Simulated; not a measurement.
# GdPd2Al3, r2SCAN: a self-consistent calculation at fixed positions

Program: an electronic-structure code (development build), plane waves with its own PAW datasets. The cell is strained, with displaced atoms. It was generated, and needn't be a real material.

## Input

Lengths are in Å, energies in eV and positions fractional. Keys for the starting density, mixing and convergence are left out.

```yaml
crystal:
  lattice:
    - [5.353227, 0.12617, -0.126158]
    - [-2.567347, 4.664532, 0.06902]
    - [-0.098123, 0.005335, 4.35476]
  atoms:
    - { symbol: Gd, position: [0.021101, 0.973002, 0.011276] }
    - { symbol: Pd, position: [0.281159, 0.673292, 0.009647] }
    - { symbol: Pd, position: [0.62529, 0.330917, 0.025708] }
    - { symbol: Al, position: [0.512751, 0.051855, 0.489501] }
    - { symbol: Al, position: [0.543027, 0.509071, 0.501066] }
    - { symbol: Al, position: [0.002101, 0.47656, 0.503091] }
kpoints:
  mp_grid: { grid: [4, 4, 4], shift: [0.0, 0.5, 0.0] }
magnetization:
  spin_polarized: true
scf:
  occupations: { method: gaussian, width: 0.0256 }
hamiltonian:
  pseudopotentials: { kind: paw }
  xc: r2scan
basis:
  ecutwfc: 500
```

## Result

- Free energy: -24942.6265 eV per cell, -4157.1044 eV per atom (its zero depends on the PAW datasets)
- Energy extrapolated to zero smearing: -24942.6262 eV per cell
- Valence electrons: 63
- k-points at the start of the run: 32
- Spin: collinear
- Total spin moment of the cell: about 7.1 μB

Electrons near each atom are the smooth valence density's integral over a sphere (radii in Å: Gd 1.40, Pd 1.40, Al 1.40). The spheres may overlap, only waves up to 11 Å⁻¹ are summed, and the values aren't ionic charges. The spin moments are the program's own, from other spheres that don't overlap.

| Atom | Electrons | Spin moment, μB |
|---|---|---|
| Gd 1 | 15.72 | 6.99 |
| Pd 2 | 17.46 | -0.02 |
| Pd 3 | 17.57 | -0.04 |
| Al 4 | 2.35 | -0.02 |
| Al 5 | 2.36 | -0.01 |
| Al 6 | 2.25 | -0.02 |

Long-wave Fourier components of the smooth valence density, as its integral over the cell times exp(-iG·r), in electrons:

| h k l | d, Å | Re | Im |
|---|---|---|---|
| 1 0 0 | 4.748 | -1.24 | -5.40 |
| 0 1 0 | 4.724 | -2.18 | 1.87 |
| 1 -1 0 | 4.561 | -4.04 | -9.54 |
| 0 0 1 | 4.351 | 38.0 | -4.23 |
| 1 0 -1 | 3.272 | 0.01 | -6.13 |
| 1 -1 -1 | 3.216 | -0.13 | -7.45 |
| 0 1 1 | 3.207 | -1.09 | 2.94 |
| 0 1 -1 | 3.194 | 0.83 | 1.95 |
| 1 0 1 | 3.147 | 1.03 | -4.26 |
| 1 -1 1 | 3.085 | -3.54 | -6.39 |
| 1 1 0 | 2.770 | 30.2 | 6.47 |
| 2 -1 0 | 2.672 | 25.4 | 8.25 |
| 1 -2 0 | 2.659 | 27.8 | 2.28 |
| 2 0 0 | 2.374 | -0.66 | -7.92 |

This state isn't known to be the ground state.
